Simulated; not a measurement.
# Se2TlNi2, BLYP: a self-consistent calculation at fixed positions

Program: an electronic-structure code (development build), plane waves with its own PAW datasets. The cell is strained, with displaced atoms. It was generated, and needn't be a real material.

## Input

Lengths are in Å, energies in eV and positions fractional. Keys for the starting density, mixing and convergence are left out.

```yaml
crystal:
  lattice:
    - [-0.020852, 3.985401, -0.028268]
    - [3.979382, -0.020852, -0.030502]
    - [2.031878, 2.031035, -6.869545]
  atoms:
    - { symbol: Se, position: [0.335446, 0.340038, 0.292106] }
    - { symbol: Se, position: [0.637466, 0.621381, 0.719837] }
    - { symbol: Tl, position: [0.994329, 0.979329, 0.003743] }
    - { symbol: Ni, position: [0.744254, 0.261661, 0.499808], spin: 2, spin_axis: [0.27288, 0.27277, -0.92257] }
    - { symbol: Ni, position: [0.2275, 0.764263, 0.498574], spin: -2, spin_axis: [0.27288, 0.27277, -0.92257] }
kpoints:
  mp_grid: { grid: [5, 5, 3], shift: [0.0, 0.0, 0.0] }
magnetization:
  noncollinear: true
  spin_orbit: false
scf:
  occupations: { method: fermi_dirac, width: 0.0484 }
hamiltonian:
  pseudopotentials: { kind: paw }
  xc: blyp
basis:
  ecutwfc: 420
```

## Result

- Free energy: -34130.1245 eV per cell, -6826.0249 eV per atom (its zero depends on the PAW datasets)
- Energy extrapolated to zero smearing: -34130.1037 eV per cell
- Valence electrons: 81
- k-points at the start of the run: 38
- Spin: spinor wavefunctions, with every site's spin moment under 0.01 μB

Electrons near each atom are the smooth valence density's integral over a sphere (radii in Å: Se 1.40, Tl 1.40, Ni 1.38). The spheres may overlap, only waves up to 11 Å⁻¹ are summed, and the values aren't ionic charges.

| Atom | Electrons |
|---|---|
| Se 1 | 15.07 |
| Se 2 | 15.03 |
| Tl 3 | 11.11 |
| Ni 4 | 17.53 |
| Ni 5 | 17.54 |

Long-wave Fourier components of the smooth valence density, as the integral over the cell of the density times exp(-iG·r), in electrons:

| h k l | d, Å | Re | Im |
|---|---|---|---|
| 0 0 1 | 6.839 | -29.2 | -0.18 |
| 1 0 1 | 3.841 | -9.57 | -0.84 |
| 0 1 1 | 3.836 | -6.76 | -0.35 |
| 1 0 0 | 3.811 | -4.31 | -0.78 |
| 0 1 0 | 3.805 | -6.93 | -0.81 |
| 0 0 2 | 3.420 | 15.6 | 1.52 |
| 1 0 2 | 3.022 | 27.8 | 0.28 |
| 0 1 2 | 3.021 | 26.8 | 1.49 |
| 1 0 -1 | 2.979 | 25.3 | 2.73 |
| 0 1 -1 | 2.975 | 25.5 | 4.13 |
| 1 -1 0 | 2.831 | 1.31 | -5.86 |
| 1 1 1 | 2.801 | 0.53 | 4.09 |
| 1 -1 -1 | 2.616 | 25.2 | 3.76 |
| 1 -1 1 | 2.615 | 27.6 | 3.97 |

This state isn't known to be the ground state.
